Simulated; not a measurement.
# S6PdNb2, a composed functional: a self-consistent calculation at fixed positions

Program: an electronic-structure code (development build), plane waves with its own PAW datasets. The cell is a known structure type with other elements put in, then strained and with its atoms displaced. It was generated, and needn't be a real material.

## Input

Lengths are in Å, energies in eV and positions fractional. Keys for the starting density, mixing and convergence are left out.

```yaml
crystal:
  lattice:
    - [0.012262, 3.194266, -0.025523]
    - [5.794403, -1.575048, 0.081505]
    - [-1.6465, 1.661337, -8.891527]
  atoms:
    - { symbol: S, position: [0.040672, 0.780531, 0.763082] }
    - { symbol: S, position: [0.983868, 0.212109, 0.249655] }
    - { symbol: Pd, position: [0.005817, 0.999608, 0.007252] }
    - { symbol: S, position: [0.776453, 0.72498, 0.131083] }
    - { symbol: S, position: [0.213018, 0.307578, 0.870768] }
    - { symbol: Nb, position: [0.289225, 0.916562, 0.304851] }
    - { symbol: Nb, position: [0.669761, 0.07235, 0.702555] }
    - { symbol: S, position: [0.327394, 0.219776, 0.544792] }
    - { symbol: S, position: [0.658101, 0.780738, 0.471548] }
kpoints:
  mp_grid: { grid: [6, 3, 2], shift: [0.5, 0.5, 0.0] }
magnetization:
  spin_polarized: false
scf:
  occupations: { method: fermi_dirac, width: 0.0564 }
  lower_state_search: "off"
hamiltonian:
  pseudopotentials: { kind: paw }
  xc: { exchange: r2scan, correlation: pbesol }
basis:
  ecutwfc: 500
```

## Result

- Free energy: -21594.6332 eV per cell, -2399.4037 eV per atom (its zero depends on the PAW datasets)
- Energy extrapolated to zero smearing: -21594.6329 eV per cell
- Valence electrons: 80
- k-points at the start of the run: 18
- Spin: not polarised

Electrons near each atom are the smooth valence density's integral over a sphere (radii in Å: S 1.32, Pd 1.40, Nb 1.40). The spheres may overlap, only waves up to 11 Å⁻¹ are summed, and the values aren't ionic charges.

| Atom | Electrons |
|---|---|
| S 1 | 5.53 |
| S 2 | 5.53 |
| Pd 3 | 17.76 |
| S 4 | 5.82 |
| S 5 | 5.53 |
| Nb 6 | 11.67 |
| Nb 7 | 11.65 |
| S 8 | 5.60 |
| S 9 | 5.62 |

Long-wave Fourier components of the smooth valence density, as its integral over the cell times exp(-iG·r), in electrons:

| h k l | d, Å | Re | Im |
|---|---|---|---|
| 0 0 1 | 8.858 | 6.78 | -0.10 |
| 0 1 0 | 5.690 | 35.5 | 0.96 |
| 0 1 -1 | 5.277 | -2.07 | 1.06 |
| 0 0 2 | 4.429 | -1.71 | -0.73 |
| 0 1 1 | 4.412 | 14.2 | -0.96 |
| 0 1 -2 | 3.880 | 2.96 | 1.67 |
| 0 1 2 | 3.205 | 0.26 | -1.29 |
| 1 0 0 | 3.057 | 10.4 | -1.57 |
| 1 -1 1 | 3.057 | 10.3 | -1.93 |
| 1 0 1 | 3.019 | 10.8 | -2.08 |
| 1 -1 0 | 2.988 | 10.3 | -0.64 |
| 0 0 3 | 2.953 | 13.7 | -1.61 |
| 0 2 -1 | 2.877 | 3.44 | 0.05 |
| 0 1 -3 | 2.858 | 13.1 | 1.74 |

This state isn't known to be the ground state.
